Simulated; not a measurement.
# La2Cu2C6, a composed functional +U: a self-consistent calculation at fixed positions

Program: an electronic-structure code (development build), plane waves with its own PAW datasets. The cell is a known structure type with other elements put in, at an estimated volume. It was generated, and needn't be a real material.

## Input

Lengths are in Å, energies in eV and positions fractional. Keys for the starting density, mixing and convergence are left out.

```yaml
crystal:
  lattice:
    - [2.751209, 1.58841, 4.408115]
    - [-2.751209, 1.58841, 4.408115]
    - [0.0, -3.176819, 4.408115]
  atoms:
    - { symbol: La, position: [0.25, 0.25, 0.25] }
    - { symbol: La, position: [0.75, 0.75, 0.75] }
    - { symbol: Cu, position: [0.0, 0.0, 0.0] }
    - { symbol: Cu, position: [0.5, 0.5, 0.5] }
    - { symbol: C, position: [0.7903, 0.7097, 0.25] }
    - { symbol: C, position: [0.25, 0.7903, 0.7097] }
    - { symbol: C, position: [0.7097, 0.25, 0.7903] }
    - { symbol: C, position: [0.2097, 0.2903, 0.75] }
    - { symbol: C, position: [0.75, 0.2097, 0.2903] }
    - { symbol: C, position: [0.2903, 0.75, 0.2097] }
kpoints:
  mp_grid: { grid: [4, 4, 4], shift: [0.5, 0.5, 0.5] }
magnetization:
  spin_polarized: false
scf:
  occupations: { method: fermi_dirac, width: 0.1023 }
  lower_state_search: "off"
hamiltonian:
  pseudopotentials: { kind: paw }
  xc: { exchange: rpbe, correlation: lda }
  hubbard:
    projectors: all-electron-ortho-atomic
    sites: [{ species: Cu, l: d, u_eff: 5.05 }]
basis:
  ecutwfc: 420
```

## Result

- Free energy: -27496.5821 eV per cell, -2749.6582 eV per atom (its zero depends on the PAW datasets)
- Energy extrapolated to zero smearing: -27496.4577 eV per cell
- Valence electrons: 84
- k-points at the start of the run: 10
- Spin: not polarised

Electrons near each atom are the smooth valence density's integral over a sphere (radii in Å: La 1.40, Cu 1.40, C 1.06). The spheres may overlap, only waves up to 11 Å⁻¹ are summed, and the values aren't ionic charges.

| Atom | Electrons |
|---|---|
| La 1 | 8.42 |
| La 2 | 8.42 |
| Cu 3 | 20.06 |
| Cu 4 | 20.06 |
| C 5 | 3.61 |
| C 6 | 3.61 |
| C 7 | 3.61 |
| C 8 | 3.61 |
| C 9 | 3.61 |
| C 10 | 3.61 |

Eigenvalues of the Hubbard occupation matrices (for one spin):

- Cu 3 3d: 0.87 0.87 0.99 0.99 0.99
- Cu 4 3d: 0.87 0.87 0.99 0.99 0.99

Long-wave Fourier components of the smooth valence density, as its integral over the cell times exp(-iG·r), in electrons:

| h k l | d, Å | Re | Im |
|---|---|---|---|
| 0 1 1 | 3.866 | 25.6 | 0.00 |
| 1 0 1 | 3.866 | 25.6 | 0.00 |
| 1 1 0 | 3.866 | 25.6 | 0.00 |
| 1 -1 0 | 2.751 | 30.3 | 0.00 |
| 0 1 -1 | 2.751 | 30.3 | 0.00 |
| 1 0 -1 | 2.751 | 30.3 | 0.00 |
| 1 2 1 | 2.716 | 30.5 | 0.00 |
| 1 1 2 | 2.716 | 30.5 | 0.00 |
| 2 1 1 | 2.716 | 30.5 | 0.00 |
| 0 1 2 | 2.334 | 3.38 | 0.00 |
| 0 2 1 | 2.334 | -3.38 | 0.00 |
| 1 2 0 | 2.334 | 3.38 | 0.00 |
| 1 0 2 | 2.334 | -3.38 | 0.00 |
| 2 0 1 | 2.334 | 3.38 | 0.00 |

This state isn't known to be the ground state.
